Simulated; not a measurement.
# N4O12Na4, a composed functional: a self-consistent calculation at fixed positions

Program: an electronic-structure code (development build), plane waves with its own PAW datasets. The cell is disordered. It was generated, and needn't be a real material.

## Input

Lengths are in Å, energies in eV and positions fractional. Keys for the starting density, mixing and convergence are left out.

```yaml
crystal:
  lattice:
    - [5.679154, -0.381265, 0.607066]
    - [-0.924577, 6.460362, 0.259338]
    - [-0.149627, 0.992183, 7.331652]
  atoms:
    - { symbol: "N", position: [0.837148, 0.380736, 0.168257] }
    - { symbol: "N", position: [0.526677, 0.348124, 0.778559] }
    - { symbol: "N", position: [0.993876, 0.832535, 0.482812] }
    - { symbol: "N", position: [0.754484, 0.742795, 0.310092] }
    - { symbol: O, position: [0.687635, 0.564146, 0.934851] }
    - { symbol: O, position: [0.599679, 0.526879, 0.527878] }
    - { symbol: O, position: [0.848952, 0.588056, 0.68655] }
    - { symbol: O, position: [0.194987, 0.363028, 0.726117] }
    - { symbol: O, position: [0.110191, 0.07354, 0.683852] }
    - { symbol: O, position: [0.862133, 0.350849, 0.88325] }
    - { symbol: O, position: [0.520517, 0.861626, 0.168088] }
    - { symbol: O, position: [0.248782, 0.278269, 0.122341] }
    - { symbol: O, position: [0.219692, 0.771265, 0.7178] }
    - { symbol: O, position: [0.94991, 0.129126, 0.465101] }
    - { symbol: O, position: [0.845405, 0.075655, 0.231859] }
    - { symbol: O, position: [0.801911, 0.327084, 0.577911] }
    - { symbol: Na, position: [0.648217, 0.959415, 0.806479] }
    - { symbol: Na, position: [0.111825, 0.897722, 0.032741] }
    - { symbol: Na, position: [0.439786, 0.100558, 0.4076] }
    - { symbol: Na, position: [0.202406, 0.530495, 0.370852] }
kpoints:
  mp_grid: { grid: [3, 3, 3], shift: [0.5, 0.0, 0.5] }
magnetization:
  spin_polarized: false
scf:
  occupations: { method: gaussian, width: 0.0188 }
  lower_state_search: "off"
hamiltonian:
  pseudopotentials: { kind: paw }
  xc: { exchange: { rpbe: 0.57, b88: 0.43 }, correlation: lda }
basis:
  ecutwfc: 420
```

## Result

- Free energy: -14434.5025 eV per cell, -721.7251 eV per atom (its zero depends on the PAW datasets)
- Energy extrapolated to zero smearing: -14434.5017 eV per cell
- Valence electrons: 128
- k-points at the start of the run: 14
- Spin: not polarised

Electrons near each atom are the smooth valence density's integral over a sphere (radii in Å: N 1.02, O 0.95, Na 1.40). The spheres may overlap, only waves up to 11 Å⁻¹ are summed, and the values aren't ionic charges.

| Atom | Electrons |
|---|---|
| N 1 | 4.10 |
| N 2 | 4.13 |
| N 3 | 4.21 |
| N 4 | 4.22 |
| O 5 | 5.22 |
| O 6 | 5.28 |
| O 7 | 5.20 |
| O 8 | 5.22 |
| O 9 | 5.28 |
| O 10 | 5.21 |
| O 11 | 5.33 |
| O 12 | 5.24 |
| O 13 | 5.27 |
| O 14 | 5.27 |
| O 15 | 5.25 |
| O 16 | 5.29 |
| Na 17 | 8.16 |
| Na 18 | 8.16 |
| Na 19 | 8.17 |
| Na 20 | 8.18 |

Long-wave Fourier components of the smooth valence density, as its integral over the cell times exp(-iG·r), in electrons:

| h k l | d, Å | Re | Im |
|---|---|---|---|
| 0 0 1 | 7.237 | -10.4 | 6.66 |
| 0 1 0 | 6.274 | 1.36 | -7.05 |
| 1 0 0 | 5.569 | 10.6 | 8.76 |
| 0 1 1 | 5.277 | 5.35 | -4.61 |
| 1 -1 0 | 4.709 | 0.94 | -3.12 |
| 1 0 1 | 4.683 | -6.32 | 3.60 |
| 0 1 -1 | 4.341 | 1.61 | 11.8 |
| 1 0 -1 | 4.186 | 1.84 | -0.07 |
| 1 -1 -1 | 4.038 | -10.3 | 0.29 |
| 1 -1 1 | 3.862 | 9.98 | -1.65 |
| 1 1 0 | 3.774 | 0.82 | -8.03 |
| 1 1 1 | 3.652 | 4.87 | -2.23 |
| 0 0 2 | 3.619 | -8.05 | 1.08 |
| 0 1 2 | 3.438 | -3.20 | -1.12 |

This state isn't known to be the ground state.
